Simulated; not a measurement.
# Cs4S6, r2SCAN: a self-consistent calculation at fixed positions

Program: an electronic-structure code (development build), plane waves with its own PAW datasets. The cell is a slab in vacuum. It was generated, and needn't be a real material.

## Input

Lengths are in Å, energies in eV and positions fractional. Keys for the starting density, mixing and convergence are left out.

```yaml
crystal:
  lattice:
    - [7.699396, 0.0, 0.0]
    - [-0.17108, 6.460539, 0.0]
    - [0.0, 0.0, 22.21193079]
  atoms:
    - { symbol: Cs, position: [0.070273, 0.976292, 0.4687623] }
    - { symbol: Cs, position: [0.566508, 0.732325, 0.52943206] }
    - { symbol: S, position: [0.020156, 0.591277, 0.55121652] }
    - { symbol: S, position: [0.51727, 0.11541, 0.4370856] }
    - { symbol: S, position: [0.202584, 0.835344, 0.61732278] }
    - { symbol: S, position: [0.665476, 0.901628, 0.39024653] }
    - { symbol: S, position: [0.190176, 0.481712, 0.48091666] }
    - { symbol: S, position: [0.696788, 0.222062, 0.51898267] }
    - { symbol: Cs, position: [0.347593, 0.303739, 0.61597361] }
    - { symbol: Cs, position: [0.821665, 0.400785, 0.38267722] }
kpoints:
  mp_grid: { grid: [3, 3, 1], shift: [0.0, 0.5, 0.0] }
magnetization:
  spin_polarized: false
scf:
  occupations: { method: fermi_dirac, width: 0.1173 }
  lower_state_search: "off"
hamiltonian:
  pseudopotentials: { kind: paw }
  xc: r2scan
efield:
  axis: 3
  dipole_correction: true
basis:
  ecutwfc: 500
```

## Result

- Free energy: -28185.9014 eV per cell, -2818.5901 eV per atom (its zero depends on the PAW datasets)
- Energy extrapolated to zero smearing: -28185.8964 eV per cell
- Valence electrons: 72
- k-points at the start of the run: 5
- Spin: not polarised

Electrons near each atom are the smooth valence density's integral over a sphere (radii in Å: Cs 1.40, S 1.32). The spheres may overlap, only waves up to 11 Å⁻¹ are summed, and the values aren't ionic charges.

| Atom | Electrons |
|---|---|
| Cs 1 | 6.72 |
| Cs 2 | 6.72 |
| S 3 | 5.16 |
| S 4 | 5.31 |
| S 5 | 5.09 |
| S 6 | 5.36 |
| S 7 | 5.29 |
| S 8 | 5.17 |
| Cs 9 | 6.70 |
| Cs 10 | 6.70 |

Long-wave Fourier components of the smooth valence density, as its integral over the cell times exp(-iG·r), in electrons:

| h k l | d, Å | Re | Im |
|---|---|---|---|
| 0 0 1 | 22.212 | -62.2 | -0.30 |
| 0 0 2 | 11.106 | 38.3 | 0.70 |
| 1 0 0 | 7.697 | -2.04 | -0.13 |
| 0 0 3 | 7.404 | -13.0 | -1.05 |
| 1 0 1 | 7.272 | 14.2 | -1.10 |
| 1 0 -1 | 7.272 | -11.3 | 1.14 |
| 0 1 0 | 6.460 | 0.55 | -1.23 |
| 1 0 2 | 6.326 | -17.2 | 1.69 |
| 1 0 -2 | 6.326 | 17.2 | -1.31 |
| 0 1 1 | 6.204 | -2.82 | -1.69 |
| 0 1 -1 | 6.204 | 1.53 | 2.71 |
| 0 1 2 | 5.584 | 4.58 | 5.66 |
| 0 1 -2 | 5.584 | -3.10 | -3.41 |
| 0 0 4 | 5.553 | -2.57 | 1.07 |

This state isn't known to be the ground state.
